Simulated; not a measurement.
# Te3Rb4Na2, r2SCAN: a self-consistent calculation at fixed positions

Program: an electronic-structure code (development build), plane waves with its own PAW datasets. The cell is a crystal's, with a point defect. It was generated, and needn't be a real material.

## Input

Lengths are in Å, energies in eV and positions fractional. Keys for the starting density, mixing and convergence are left out.

```yaml
crystal:
  lattice:
    - [-0.007106, -0.01152, 7.062605]
    - [7.725375, 0.007866, -0.007788]
    - [3.873715, 7.332812, -3.547193]
  atoms:
    - { symbol: Te, position: [0.877824, 0.315143, 0.780997] }
    - { symbol: Te, position: [0.608085, 0.083352, 0.226248] }
    - { symbol: Te, position: [0.398236, 0.879669, 0.798889] }
    - { symbol: Rb, position: [0.135553, 0.162018, 0.293515] }
    - { symbol: Rb, position: [0.820529, 0.824646, 0.685488] }
    - { symbol: Rb, position: [0.332407, 0.501394, 0.709048] }
    - { symbol: Rb, position: [0.660043, 0.548357, 0.289887] }
    - { symbol: Na, position: [0.275295, 0.995798, 0.999764] }
    - { symbol: Na, position: [0.76412, 0.026533, 0.001929] }
kpoints:
  mp_grid: { grid: [3, 3, 3], shift: [0.0, 0.0, 0.5] }
magnetization:
  spin_polarized: false
scf:
  occupations: { method: fermi_dirac, width: 0.0114 }
  lower_state_search: "off"
hamiltonian:
  pseudopotentials: { kind: paw }
  xc: r2scan
basis:
  ecutwfc: 500
```

## Result

- Free energy: -37082.4259 eV per cell, -4120.2695 eV per atom (its zero depends on the PAW datasets)
- Energy extrapolated to zero smearing: -37082.4259 eV per cell
- Valence electrons: 102
- k-points at the start of the run: 14
- Spin: not polarised

Electrons near each atom are the smooth valence density's integral over a sphere (radii in Å: Te 1.40, Rb 1.40, Na 1.40). The spheres may overlap, only waves up to 11 Å⁻¹ are summed, and the values aren't ionic charges.

| Atom | Electrons |
|---|---|
| Te 1 | 14.20 |
| Te 2 | 14.22 |
| Te 3 | 14.21 |
| Rb 4 | 7.46 |
| Rb 5 | 7.47 |
| Rb 6 | 7.47 |
| Rb 7 | 7.46 |
| Na 8 | 8.42 |
| Na 9 | 8.43 |

Long-wave Fourier components of the smooth valence density, as its integral over the cell times exp(-iG·r), in electrons:

| h k l | d, Å | Re | Im |
|---|---|---|---|
| 0 0 1 | 7.323 | 17.3 | 13.9 |
| 0 1 1 | 6.839 | 7.67 | -12.5 |
| 0 1 0 | 6.827 | 26.6 | -9.35 |
| 1 0 -1 | 6.370 | -12.6 | -9.19 |
| 1 0 0 | 6.354 | -12.6 | 11.5 |
| 1 -1 -1 | 5.218 | -3.75 | 15.0 |
| 1 1 0 | 5.207 | -2.52 | -15.3 |
| 1 -1 -2 | 4.257 | 12.3 | -1.03 |
| 1 1 -1 | 4.246 | -12.8 | -10.8 |
| 1 -1 0 | 4.242 | -18.3 | 10.6 |
| 1 1 1 | 4.242 | 15.1 | 1.68 |
| 0 1 2 | 4.131 | 10.4 | 7.18 |
| 0 1 -1 | 4.123 | 29.6 | 4.88 |
| 1 0 -2 | 4.022 | 3.94 | -9.26 |

This state isn't known to be the ground state.
